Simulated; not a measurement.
# Cd2Cr2S8, PBE: a self-consistent calculation at fixed positions

Program: an electronic-structure code (development build), plane waves with its own PAW datasets. The cell is a known structure type with other elements put in, then strained and with its atoms displaced. It was generated, and needn't be a real material.

## Input

Lengths are in Å, energies in eV and positions fractional. Keys for the starting density, mixing and convergence are left out.

```yaml
crystal:
  lattice:
    - [3.568902, 5.405031, 0.042338]
    - [3.47789, -5.344898, -0.05629]
    - [0.016283, -0.076055, -8.174892]
  atoms:
    - { symbol: Cd, position: [0.00071, 0.002494, 0.01811] }
    - { symbol: Cd, position: [0.997641, 0.988684, 0.504476] }
    - { symbol: Cr, position: [0.357415, 0.631954, 0.740435] }
    - { symbol: Cr, position: [0.610064, 0.365887, 0.245275] }
    - { symbol: S, position: [0.253155, 0.73779, 0.968162] }
    - { symbol: S, position: [0.728187, 0.246973, 0.473759] }
    - { symbol: S, position: [0.750798, 0.268019, 0.051331] }
    - { symbol: S, position: [0.26554, 0.749932, 0.547877] }
    - { symbol: S, position: [0.724374, 0.777306, 0.760343] }
    - { symbol: S, position: [0.257698, 0.204275, 0.246998] }
    - { symbol: S, position: [0.771925, 0.699085, 0.244631] }
    - { symbol: S, position: [0.257429, 0.305622, 0.743328] }
kpoints:
  mp_grid: { grid: [3, 3, 3], shift: [0.5, 0.5, 0.5] }
magnetization:
  spin_polarized: false
scf:
  occupations: { method: fermi_dirac }
  lower_state_search: "off"
hamiltonian:
  pseudopotentials: { kind: paw }
  xc: pbe
basis:
  ecutwfc: 420
```

## Result

- Free energy: -30482.6702 eV per cell, -2540.2225 eV per atom (its zero depends on the PAW datasets)
- Energy extrapolated to zero smearing: -30482.6343 eV per cell
- Valence electrons: 116
- k-points at the start of the run: 14
- Spin: not polarised

Electrons near each atom are the smooth valence density's integral over a sphere (radii in Å: Cd 1.40, Cr 1.40, S 1.32). The spheres may overlap, only waves up to 11 Å⁻¹ are summed, and the values aren't ionic charges.

| Atom | Electrons |
|---|---|
| Cd 1 | 18.60 |
| Cd 2 | 18.54 |
| Cr 3 | 14.64 |
| Cr 4 | 14.35 |
| S 5 | 5.15 |
| S 6 | 5.12 |
| S 7 | 5.25 |
| S 8 | 5.49 |
| S 9 | 5.26 |
| S 10 | 5.41 |
| S 11 | 5.52 |
| S 12 | 5.54 |

Long-wave Fourier components of the smooth valence density, as its integral over the cell times exp(-iG·r), in electrons:

| h k l | d, Å | Re | Im |
|---|---|---|---|
| 0 0 1 | 8.174 | -0.15 | -1.53 |
| 1 0 0 | 5.939 | 16.3 | -1.66 |
| 0 1 0 | 5.847 | 16.8 | 1.08 |
| 1 -1 0 | 5.374 | 31.8 | -1.71 |
| 1 0 -1 | 4.820 | -19.7 | 1.72 |
| 1 0 1 | 4.790 | 21.6 | -0.44 |
| 0 1 1 | 4.786 | -22.4 | -3.42 |
| 0 1 -1 | 4.725 | 21.1 | 0.74 |
| 1 -1 -1 | 4.529 | 29.2 | 3.42 |
| 1 -1 1 | 4.452 | -28.2 | -3.31 |
| 0 0 2 | 4.087 | 7.13 | -8.39 |
| 1 1 0 | 3.523 | 49.7 | 3.11 |
| 1 0 -2 | 3.377 | 42.8 | 4.51 |
| 0 1 2 | 3.371 | 41.5 | -1.66 |

This state isn't known to be the ground state.
